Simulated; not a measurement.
# Zn2SrSb2, HSE06: a self-consistent calculation at fixed positions

Program: an electronic-structure code (development build), plane waves with its own PAW datasets. The cell is strained, with displaced atoms. It was generated, and needn't be a real material.

## Input

Lengths are in Å, energies in eV and positions fractional. Keys for the starting density, mixing and convergence are left out.

```yaml
crystal:
  lattice:
    - [2.238655, 4.002639, 0.015774]
    - [-2.228927, 3.997023, 0.0279]
    - [-0.020792, 0.043236, 7.921598]
  atoms:
    - { symbol: Zn, position: [0.324397, 0.294874, 0.641429] }
    - { symbol: Zn, position: [0.637245, 0.676247, 0.371534] }
    - { symbol: Sr, position: [0.982625, 0.99145, 0.984607] }
    - { symbol: Sb, position: [0.258, 0.364929, 0.298928] }
    - { symbol: Sb, position: [0.637128, 0.733533, 0.730911] }
kpoints:
  mp_grid: { grid: [3, 3, 1], shift: [0, 0, 0] }
magnetization:
  spin_polarized: false
scf:
  occupations: { method: fermi_dirac }
hamiltonian:
  pseudopotentials: { kind: paw }
  xc: hse06
basis:
  ecutwfc: 420
```

## Result

The hybrid ran on the mesh above. Its free energy and density were then corrected to a 5×5×3 mesh, by adding the change that a PBE run showed between the two meshes.

- Free energy: -23164.2724 eV per cell, -4632.8545 eV per atom (its zero depends on the PAW datasets)
- Valence electrons: 64
- k-points at the start of the run: 5
- Spin: not polarised

Electrons near each atom are the smooth valence density's integral over a sphere (radii in Å: Zn 1.40, Sr 1.40, Sb 1.40). The spheres may overlap, only waves up to 11 Å⁻¹ are summed, and the values aren't ionic charges.

| Atom | Electrons |
|---|---|
| Zn 1 | 11.28 |
| Zn 2 | 11.14 |
| Sr 3 | 7.98 |
| Sb 4 | 13.26 |
| Sb 5 | 13.35 |

Long-wave Fourier components of the smooth valence density, as its integral over the cell times exp(-iG·r), in electrons:

| h k l | d, Å | Re | Im |
|---|---|---|---|
| 0 0 1 | 7.921 | -12.1 | 1.97 |
| 1 1 0 | 4.000 | -20.2 | -1.64 |
| 0 0 2 | 3.961 | -16.0 | 5.10 |
| 1 0 0 | 3.905 | -12.2 | -3.21 |
| 0 1 0 | 3.896 | -9.18 | 2.41 |
| 1 1 1 | 3.586 | 18.2 | -0.60 |
| 1 1 -1 | 3.555 | 12.0 | 3.61 |
| 0 1 1 | 3.510 | 7.35 | 8.12 |
| 1 0 1 | 3.503 | 6.96 | -1.37 |
| 1 0 -1 | 3.501 | 18.8 | 7.47 |
| 0 1 -1 | 3.482 | 16.3 | -5.52 |
| 1 1 2 | 2.830 | 24.1 | 2.39 |
| 1 1 -2 | 2.799 | 8.01 | -0.37 |
| 0 1 2 | 2.792 | 0.76 | -5.08 |

This state isn't known to be the ground state.
